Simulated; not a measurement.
# Ir4Sb8, PBE: a self-consistent calculation at fixed positions

Program: an electronic-structure code (development build), plane waves with its own PAW datasets. The cell is a known structure type with other elements put in, at an estimated volume. It was generated, and needn't be a real material.

## Input

Lengths are in Å, energies in eV and positions fractional. Keys for the starting density, mixing and convergence are left out.

```yaml
crystal:
  lattice:
    - [6.100662, 0.0, 0.0]
    - [0.0, 6.100662, 0.0]
    - [0.0, 0.0, 6.100662]
  atoms:
    - { symbol: Ir, position: [0.0, 0.0, 0.0] }
    - { symbol: Ir, position: [0.5, 0.0, 0.5] }
    - { symbol: Ir, position: [0.5, 0.5, 0.0] }
    - { symbol: Ir, position: [0.0, 0.5, 0.5] }
    - { symbol: Sb, position: [0.384, 0.384, 0.384] }
    - { symbol: Sb, position: [0.116, 0.616, 0.884] }
    - { symbol: Sb, position: [0.884, 0.116, 0.616] }
    - { symbol: Sb, position: [0.616, 0.884, 0.116] }
    - { symbol: Sb, position: [0.616, 0.616, 0.616] }
    - { symbol: Sb, position: [0.884, 0.384, 0.116] }
    - { symbol: Sb, position: [0.116, 0.884, 0.384] }
    - { symbol: Sb, position: [0.384, 0.116, 0.884] }
kpoints:
  mp_grid: { grid: [3, 3, 3], shift: [0.5, 0.5, 0.5] }
magnetization:
  spin_polarized: false
scf:
  occupations: { method: fermi_dirac }
  lower_state_search: "off"
hamiltonian:
  pseudopotentials: { kind: paw }
  xc: pbe
basis:
  ecutwfc: 420
```

## Result

- Free energy: -99613.6098 eV per cell, -8301.1342 eV per atom (its zero depends on the PAW datasets)
- Energy extrapolated to zero smearing: -99613.4334 eV per cell
- Valence electrons: 188
- k-points at the start of the run: 4
- Spin: not polarised

Electrons near each atom are the smooth valence density's integral over a sphere (radii in Å: Ir 1.40, Sb 1.40). The spheres may overlap, only waves up to 11 Å⁻¹ are summed, and the values aren't ionic charges.

| Atom | Electrons |
|---|---|
| Ir 1 | 16.52 |
| Ir 2 | 16.52 |
| Ir 3 | 16.52 |
| Ir 4 | 16.52 |
| Sb 5 | 13.59 |
| Sb 6 | 13.59 |
| Sb 7 | 13.59 |
| Sb 8 | 13.59 |
| Sb 9 | 13.59 |
| Sb 10 | 13.59 |
| Sb 11 | 13.59 |
| Sb 12 | 13.59 |

Long-wave Fourier components of the smooth valence density, as the integral over the cell of the density times exp(-iG·r), in electrons:

| h k l | d, Å | Re | Im |
|---|---|---|---|
| 1 1 1 | 3.522 | 12.7 | 0.00 |
| 1 1 -1 | 3.522 | 12.7 | 0.00 |
| 1 -1 1 | 3.522 | 12.7 | 0.00 |
| 1 -1 -1 | 3.522 | 12.7 | 0.00 |
| 0 0 2 | 3.050 | 49.0 | 0.00 |
| 0 2 0 | 3.050 | 49.0 | 0.00 |
| 2 0 0 | 3.050 | 49.0 | 0.00 |
| 0 2 1 | 2.728 | 43.2 | 0.00 |
| 0 2 -1 | 2.728 | -43.2 | 0.00 |
| 1 0 2 | 2.728 | 43.2 | 0.00 |
| 1 0 -2 | 2.728 | -43.2 | 0.00 |
| 2 1 0 | 2.728 | 43.2 | 0.00 |
| 2 -1 0 | 2.728 | -43.2 | 0.00 |
| 1 1 2 | 2.491 | -29.5 | 0.00 |

This state isn't known to be the ground state.
